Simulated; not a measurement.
# Al4O6, PBE: a self-consistent calculation at fixed positions

Program: an electronic-structure code (development build), plane waves with its own PAW datasets. The cell is strained, with displaced atoms. It was generated, and needn't be a real material.

## Input

Lengths are in Å, energies in eV and positions fractional. Keys for the starting density, mixing and convergence are left out.

```yaml
crystal:
  lattice:
    - [2.483333, 4.024946, 0.053992]
    - [-2.370456, 3.959776, -0.051514]
    - [0.058411, -2.660271, 4.331427]
  atoms:
    - { symbol: Al, position: [0.379397, 0.328888, 0.046017] }
    - { symbol: Al, position: [0.165537, 0.137801, 0.477385] }
    - { symbol: Al, position: [0.593792, 0.65321, 0.931486] }
    - { symbol: Al, position: [0.786707, 0.854951, 0.519543] }
    - { symbol: O, position: [0.92162, 0.526303, 0.750045] }
    - { symbol: O, position: [0.227897, 0.004753, 0.752517] }
    - { symbol: O, position: [0.587265, 0.262563, 0.78672] }
    - { symbol: O, position: [0.061446, 0.446794, 0.285847] }
    - { symbol: O, position: [0.707313, 0.044502, 0.246106] }
    - { symbol: O, position: [0.457061, 0.772745, 0.284055] }
kpoints:
  mp_grid: { grid: [5, 5, 4], shift: [0.0, 0.0, 0.0] }
magnetization:
  spin_polarized: false
scf:
  occupations: { method: fermi_dirac }
  lower_state_search: "off"
hamiltonian:
  pseudopotentials: { kind: paw }
  xc: pbe
basis:
  ecutwfc: 420
```

## Result

- Free energy: -5564.6548 eV per cell, -556.4655 eV per atom (its zero depends on the PAW datasets)
- Energy extrapolated to zero smearing: -5564.6548 eV per cell
- Valence electrons: 48
- k-points at the start of the run: 51
- Spin: not polarised

Electrons near each atom are the smooth valence density's integral over a sphere (radii in Å: Al 1.40, O 0.95). The spheres may overlap, only waves up to 11 Å⁻¹ are summed, and the values aren't ionic charges.

| Atom | Electrons |
|---|---|
| Al 1 | 4.45 |
| Al 2 | 4.67 |
| Al 3 | 4.53 |
| Al 4 | 4.92 |
| O 5 | 5.86 |
| O 6 | 6.03 |
| O 7 | 6.05 |
| O 8 | 5.84 |
| O 9 | 5.97 |
| O 10 | 6.07 |

Long-wave Fourier components of the smooth valence density, as its integral over the cell times exp(-iG·r), in electrons:

| h k l | d, Å | Re | Im |
|---|---|---|---|
| 0 0 1 | 4.329 | -1.05 | 0.23 |
| 1 0 0 | 4.037 | -1.52 | 1.71 |
| 0 1 0 | 3.864 | 0.65 | -2.54 |
| 1 1 -1 | 3.816 | -1.22 | -0.79 |
| 0 1 -1 | 3.523 | -6.06 | -0.67 |
| 1 0 -1 | 3.465 | -3.85 | -1.12 |
| 1 1 0 | 3.400 | -6.43 | -2.34 |
| 1 0 1 | 2.616 | 0.09 | 3.11 |
| 1 1 -2 | 2.519 | 3.51 | 2.30 |
| 0 1 1 | 2.499 | 5.31 | -2.59 |
| 1 -1 0 | 2.424 | -10.2 | -0.26 |
| 2 1 -1 | 2.360 | -8.61 | -0.10 |
| 1 2 -1 | 2.306 | -10.6 | 0.82 |
| 0 1 -2 | 2.231 | -1.21 | 3.01 |

This state isn't known to be the ground state.
